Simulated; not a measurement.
# RuAs, LDA +U: a self-consistent calculation at fixed positions

Program: an electronic-structure code (development build), plane waves with its own PAW datasets. The cell is a known structure type with other elements put in, at an estimated volume. It was generated, and needn't be a real material.

## Input

Lengths are in Å, energies in eV and positions fractional. Keys for the starting density, mixing and convergence are left out.

```yaml
crystal:
  lattice:
    - [0.0, 2.81045803, 2.81045803]
    - [2.81045803, 0.0, 2.81045803]
    - [2.81045803, 2.81045803, 0.0]
  atoms:
    - { symbol: Ru, position: [0.0, 0.0, 0.0], spin: 5.0 }
    - { symbol: As, position: [0.25, 0.25, 0.25] }
kpoints:
  mp_grid: { grid: [6, 6, 6], shift: [0.0, 0.0, 0.0] }
magnetization:
  spin_polarized: true
scf:
  occupations: { method: fermi_dirac, width: 0.0262 }
hamiltonian:
  pseudopotentials: { kind: paw }
  xc: lda
  hubbard:
    projectors: all-electron-ortho-atomic
    sites: [{ species: Ru, l: d, u_eff: 2.57 }]
basis:
  ecutwfc: 420
```

## Result

- Free energy: -10528.9023 eV per cell, -5264.4512 eV per atom (its zero depends on the PAW datasets)
- Energy extrapolated to zero smearing: -10528.9006 eV per cell
- Valence electrons: 31
- k-points at the start of the run: 16
- Spin: collinear
- Total spin moment of the cell: about 0.1 μB

Electrons near each atom are the smooth valence density's integral over a sphere (radii in Å: Ru 1.40, As 1.40). The spheres may overlap, only waves up to 11 Å⁻¹ are summed, and the values aren't ionic charges. The spin moments are the program's own, from other spheres that don't overlap.

| Atom | Electrons | Spin moment, μB |
|---|---|---|
| Ru 1 | 15.21 | 0.09 |
| As 2 | 14.27 | 0.00 |

Eigenvalues of the Hubbard occupation matrices (spin up; spin down):

- Ru 1 4d: 0.68 0.68 0.68 0.89 0.89; 0.65 0.65 0.65 0.88 0.88

Long-wave Fourier components of the smooth valence density, as its integral over the cell times exp(-iG·r), in electrons:

| h k l | d, Å | Re | Im |
|---|---|---|---|
| 0 0 1 | 3.245 | 10.3 | -10.5 |
| 0 1 0 | 3.245 | 10.3 | -10.5 |
| 1 0 0 | 3.245 | 10.3 | -10.5 |
| 1 1 1 | 3.245 | 10.3 | 10.5 |
| 0 1 1 | 2.811 | -0.47 | 0.00 |
| 1 0 1 | 2.811 | -0.47 | 0.00 |
| 1 1 0 | 2.811 | -0.47 | 0.00 |
| 0 1 -1 | 1.987 | 12.8 | 0.00 |
| 1 0 -1 | 1.987 | 12.8 | 0.00 |
| 1 1 2 | 1.987 | 12.8 | 0.00 |
| 1 2 1 | 1.987 | 12.8 | 0.00 |
| 1 -1 0 | 1.987 | 12.8 | 0.00 |
| 2 1 1 | 1.987 | 12.8 | 0.00 |
| 0 1 2 | 1.695 | 4.19 | 5.89 |

This state isn't known to be the ground state.
